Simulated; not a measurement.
# PBO4, PBE: a self-consistent calculation at fixed positions

Program: an electronic-structure code (development build), plane waves with its own PAW datasets. The cell is a known structure type with other elements put in, then strained and with its atoms displaced. It was generated, and needn't be a real material.

## Input

Lengths are in Å, energies in eV and positions fractional. Keys for the starting density, mixing and convergence are left out.

```yaml
crystal:
  lattice:
    - [0.0002, 4.4314, 0.006904]
    - [4.417047, 0.0002, -0.007208]
    - [2.214118, 2.210538, -3.378039]
  atoms:
    - { symbol: P, position: [0.016018, 0.001574, 0.995416] }
    - { symbol: B, position: [0.758495, 0.252115, 0.499704] }
    - { symbol: O, position: [0.372709, 0.290486, 0.734458] }
    - { symbol: O, position: [0.6996, 0.124237, 0.27842] }
    - { symbol: O, position: [0.860529, 0.967155, 0.744236] }
    - { symbol: O, position: [0.017751, 0.59903, 0.289065] }
kpoints:
  mp_grid: { grid: [5, 5, 5], shift: [0.5, 0.0, 0.0] }
magnetization:
  spin_polarized: false
scf:
  occupations: { method: fermi_dirac }
  lower_state_search: "off"
hamiltonian:
  pseudopotentials: { kind: paw }
  xc: pbe
basis:
  ecutwfc: 420
```

## Result

- Free energy: -3184.2783 eV per cell, -530.7131 eV per atom (its zero depends on the PAW datasets)
- Energy extrapolated to zero smearing: -3184.2783 eV per cell
- Valence electrons: 32
- k-points at the start of the run: 63
- Spin: not polarised

Electrons near each atom are the smooth valence density's integral over a sphere (radii in Å: P 1.39, B 1.15, O 0.95). The spheres may overlap, only waves up to 11 Å⁻¹ are summed, and the values aren't ionic charges.

| Atom | Electrons |
|---|---|
| P 1 | 8.09 |
| B 2 | 4.62 |
| O 3 | 5.96 |
| O 4 | 5.85 |
| O 5 | 5.89 |
| O 6 | 5.92 |

Long-wave Fourier components of the smooth valence density, as its integral over the cell times exp(-iG·r), in electrons:

| h k l | d, Å | Re | Im |
|---|---|---|---|
| 1 0 0 | 3.711 | 5.30 | 5.67 |
| 0 1 1 | 3.703 | 5.52 | 5.87 |
| 1 0 1 | 3.700 | 5.15 | -5.59 |
| 0 1 0 | 3.692 | 5.19 | -5.86 |
| 0 0 1 | 3.378 | -2.08 | 0.23 |
| 1 1 1 | 3.128 | 0.13 | -1.02 |
| 1 -1 0 | 3.128 | -0.07 | 0.37 |
| 1 -1 -1 | 2.300 | 2.82 | -12.1 |
| 1 1 2 | 2.295 | 0.90 | -11.9 |
| 1 1 0 | 2.295 | 0.01 | 11.7 |
| 1 -1 1 | 2.290 | 1.69 | 12.3 |
| 2 0 1 | 2.216 | -8.64 | -1.38 |
| 0 2 1 | 2.208 | -8.44 | 0.22 |
| 1 0 -1 | 2.010 | -2.59 | 1.41 |

This state isn't known to be the ground state.
